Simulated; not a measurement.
# Fe6Sn2, a composed functional: a self-consistent calculation at fixed positions

Program: an electronic-structure code (development build), plane waves with its own PAW datasets. The cell is strained, with displaced atoms. It was generated, and needn't be a real material.

## Input

Lengths are in Å, energies in eV and positions fractional. Keys for the starting density, mixing and convergence are left out.

```yaml
crystal:
  lattice:
    - [2.776559, 4.88346, 0.048117]
    - [-2.640856, 4.805112, 0.00993]
    - [0.030511, 0.026777, 4.315708]
  atoms:
    - { symbol: Fe, position: [0.891249, 0.839657, 0.268586] }
    - { symbol: Fe, position: [0.194095, 0.648748, 0.726698] }
    - { symbol: Fe, position: [0.311103, 0.8582, 0.286231] }
    - { symbol: Fe, position: [0.16938, 0.112114, 0.801161] }
    - { symbol: Fe, position: [0.814414, 0.317601, 0.25821] }
    - { symbol: Fe, position: [0.661608, 0.137122, 0.736534] }
    - { symbol: Sn, position: [0.339554, 0.342249, 0.238873] }
    - { symbol: Sn, position: [0.650084, 0.676112, 0.710364] }
kpoints:
  mp_grid: { grid: [4, 4, 4], shift: [0.0, 0.0, 0.0] }
magnetization:
  spin_polarized: false
scf:
  occupations: { method: gaussian, width: 0.086 }
  lower_state_search: "off"
hamiltonian:
  pseudopotentials: { kind: paw }
  xc: { exchange: r2scan, correlation: pbesol }
basis:
  ecutwfc: 500
```

## Result

- Free energy: -39025.8844 eV per cell, -4878.2356 eV per atom (its zero depends on the PAW datasets)
- Energy extrapolated to zero smearing: -39025.8430 eV per cell
- Valence electrons: 124
- k-points at the start of the run: 36
- Spin: not polarised

Electrons near each atom are the smooth valence density's integral over a sphere (radii in Å: Fe 1.40, Sn 1.40). The spheres may overlap, only waves up to 11 Å⁻¹ are summed, and the values aren't ionic charges.

| Atom | Electrons |
|---|---|
| Fe 1 | 15.83 |
| Fe 2 | 15.88 |
| Fe 3 | 15.95 |
| Fe 4 | 15.77 |
| Fe 5 | 15.76 |
| Fe 6 | 15.78 |
| Sn 7 | 12.58 |
| Sn 8 | 12.54 |

Long-wave Fourier components of the smooth valence density, as the integral over the cell of the density times exp(-iG·r), in electrons:

| h k l | d, Å | Re | Im |
|---|---|---|---|
| 1 1 0 | 4.843 | 14.0 | 2.89 |
| 1 0 0 | 4.785 | 2.93 | -5.14 |
| 0 1 0 | 4.671 | 10.9 | 2.15 |
| 0 0 1 | 4.315 | -6.05 | -0.70 |
| 1 1 1 | 3.241 | -4.84 | -7.00 |
| 1 0 1 | 3.234 | 6.82 | -10.4 |
| 1 1 -1 | 3.203 | -0.83 | 2.47 |
| 0 1 -1 | 3.179 | 1.36 | -9.79 |
| 1 0 -1 | 3.176 | -2.08 | 2.90 |
| 0 1 1 | 3.160 | 2.06 | -6.54 |
| 2 1 0 | 2.808 | -3.65 | 1.47 |
| 1 2 0 | 2.739 | -3.80 | -4.91 |
| 1 -1 0 | 2.708 | -7.00 | -4.63 |
| 2 2 0 | 2.421 | -45.0 | -1.61 |

This state isn't known to be the ground state. Spin polarisation was switched off, and a magnetic state may lie much lower.
